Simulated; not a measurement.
# Bi2Fe2O6, a composed functional: a self-consistent calculation at fixed positions

Program: an electronic-structure code (development build), plane waves with its own PAW datasets. The cell is strained, with displaced atoms. It was generated, and needn't be a real material.

## Input

Lengths are in Å, energies in eV and positions fractional. Keys for the starting density, mixing and convergence are left out.

```yaml
crystal:
  lattice:
    - [5.662177, 0.085295, -0.024077]
    - [-2.757221, 4.72614, 0.06276]
    - [-2.826419, 1.595488, 4.572424]
  atoms:
    - { symbol: Bi, position: [0.985855, 0.969304, 0.031788] }
    - { symbol: Bi, position: [0.491829, 0.456265, 0.498733] }
    - { symbol: Fe, position: [0.255941, 0.759642, 0.665208] }
    - { symbol: Fe, position: [0.736137, 0.361897, 0.133397] }
    - { symbol: O, position: [0.343696, 0.996767, 0.882982] }
    - { symbol: O, position: [0.895944, 0.476996, 0.831672] }
    - { symbol: O, position: [0.529633, 0.581351, 0.875343] }
    - { symbol: O, position: [0.460479, 0.141957, 0.35533] }
    - { symbol: O, position: [0.037605, 0.563946, 0.374561] }
    - { symbol: O, position: [0.893433, 0.951016, 0.423361] }
kpoints:
  mp_grid: { grid: [2, 2, 2], shift: [0, 0, 0] }
magnetization:
  spin_polarized: false
scf:
  occupations: { method: fermi_dirac }
hamiltonian:
  pseudopotentials: { kind: paw }
  xc: { exchange: pbe, correlation: pbe, exx: { coeff: 0.2 } }
basis:
  ecutwfc: 420
```

## Result

The hybrid ran on the mesh above. Its free energy and density were then corrected to a 4×4×4 mesh, by adding the change that a PBE run showed between the two meshes.

- Free energy: -37147.3488 eV per cell, -3714.7349 eV per atom (its zero depends on the PAW datasets)
- Valence electrons: 98
- k-points at the start of the run: 8
- Spin: not polarised

Electrons near each atom are the smooth valence density's integral over a sphere (radii in Å: Bi 1.40, Fe 1.40, O 0.95). The spheres may overlap, only waves up to 11 Å⁻¹ are summed, and the values aren't ionic charges.

| Atom | Electrons |
|---|---|
| Bi 1 | 12.65 |
| Bi 2 | 12.78 |
| Fe 3 | 16.28 |
| Fe 4 | 16.89 |
| O 5 | 5.59 |
| O 6 | 5.70 |
| O 7 | 5.86 |
| O 8 | 5.70 |
| O 9 | 5.80 |
| O 10 | 5.55 |

Long-wave Fourier components of the smooth valence density, as its integral over the cell times exp(-iG·r), in electrons:

| h k l | d, Å | Re | Im |
|---|---|---|---|
| 1 0 0 | 4.644 | -1.42 | 0.93 |
| 1 -1 -1 | 4.556 | 6.60 | -0.21 |
| 0 0 1 | 4.543 | 0.45 | 0.87 |
| 0 1 0 | 4.469 | -8.57 | 3.81 |
| 1 0 -1 | 3.990 | -8.39 | 19.1 |
| 0 1 1 | 3.946 | -11.9 | -7.92 |
| 1 -1 0 | 3.892 | -7.39 | -21.1 |
| 2 -1 -1 | 2.830 | 23.7 | -5.37 |
| 1 1 0 | 2.808 | 27.1 | -3.77 |
| 1 0 1 | 2.808 | 24.3 | 8.29 |
| 1 -1 -2 | 2.803 | 25.3 | -8.92 |
| 0 1 -1 | 2.744 | 21.6 | -6.58 |
| 1 -2 -1 | 2.735 | 19.4 | 1.43 |
| 2 0 -1 | 2.426 | -0.62 | 4.77 |

This state isn't known to be the ground state.
